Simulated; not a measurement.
# Sn6Yb2, PBE: a self-consistent calculation at fixed positions

Program: an electronic-structure code (development build), plane waves with its own PAW datasets. The cell matches entry 1541075 of the Crystallography Open Database, at 0.978 times its volume per atom.

## Input

Lengths are in Å, energies in eV and positions fractional. Keys for the starting density, mixing and convergence are left out.

```yaml
crystal:
  lattice:
    - [4.6489104, 0.0, 0.0]
    - [0.0, 9.2978208, 0.0]
    - [0.0, 0.0, 4.6489104]
  atoms:
    - { symbol: Sn, position: [0.0, 0.25, 0.5] }
    - { symbol: Sn, position: [0.0, 0.75, 0.5] }
    - { symbol: Sn, position: [0.5, 0.0, 0.5] }
    - { symbol: Sn, position: [0.5, 0.5, 0.5] }
    - { symbol: Sn, position: [0.5, 0.25, 0.0] }
    - { symbol: Sn, position: [0.5, 0.75, 0.0] }
    - { symbol: Yb, position: [0.0, 0.0, 0.0] }
    - { symbol: Yb, position: [0.0, 0.5, 0.0] }
kpoints:
  mp_grid: { grid: [4, 2, 4], shift: [0.0, 0.5, 0.0] }
magnetization:
  spin_polarized: true
scf:
  occupations: { method: cold, width: 0.0261 }
hamiltonian:
  pseudopotentials: { kind: paw }
  xc: pbe
basis:
  ecutwfc: 420
```

## Result

- Free energy: -63738.6657 eV per cell, -7967.3332 eV per atom (its zero depends on the PAW datasets)
- Energy extrapolated to zero smearing: -63738.6653 eV per cell
- Valence electrons: 132
- k-points at the start of the run: 6
- Spin: collinear, with every site's spin moment under 0.01 μB

Electrons near each atom are the smooth valence density's integral over a sphere (radii in Å: Sn 1.40, Yb 1.40). The spheres may overlap, only waves up to 11 Å⁻¹ are summed, and the values aren't ionic charges.

| Atom | Electrons |
|---|---|
| Sn 1 | 12.23 |
| Sn 2 | 12.23 |
| Sn 3 | 12.23 |
| Sn 4 | 12.23 |
| Sn 5 | 12.23 |
| Sn 6 | 12.23 |
| Yb 7 | 22.08 |
| Yb 8 | 22.08 |

Long-wave Fourier components of the smooth valence density, as its integral over the cell times exp(-iG·r), in electrons:

| h k l | d, Å | Re | Im |
|---|---|---|---|
| 0 0 1 | 4.649 | 18.3 | 0.00 |
| 0 2 0 | 4.649 | 18.3 | 0.00 |
| 1 0 0 | 4.649 | 18.3 | 0.00 |
| 0 2 1 | 3.287 | 16.9 | 0.00 |
| 0 2 -1 | 3.287 | 16.9 | 0.00 |
| 1 0 1 | 3.287 | 16.9 | 0.00 |
| 1 0 -1 | 3.287 | 16.9 | 0.00 |
| 1 2 0 | 3.287 | 16.9 | 0.00 |
| 1 -2 0 | 3.287 | 16.9 | 0.00 |
| 1 2 1 | 2.684 | 74.5 | 0.00 |
| 1 2 -1 | 2.684 | 74.5 | 0.00 |
| 1 -2 1 | 2.684 | 74.5 | 0.00 |
| 1 -2 -1 | 2.684 | 74.5 | 0.00 |
| 0 0 2 | 2.325 | 65.1 | 0.00 |

This state isn't known to be the ground state.
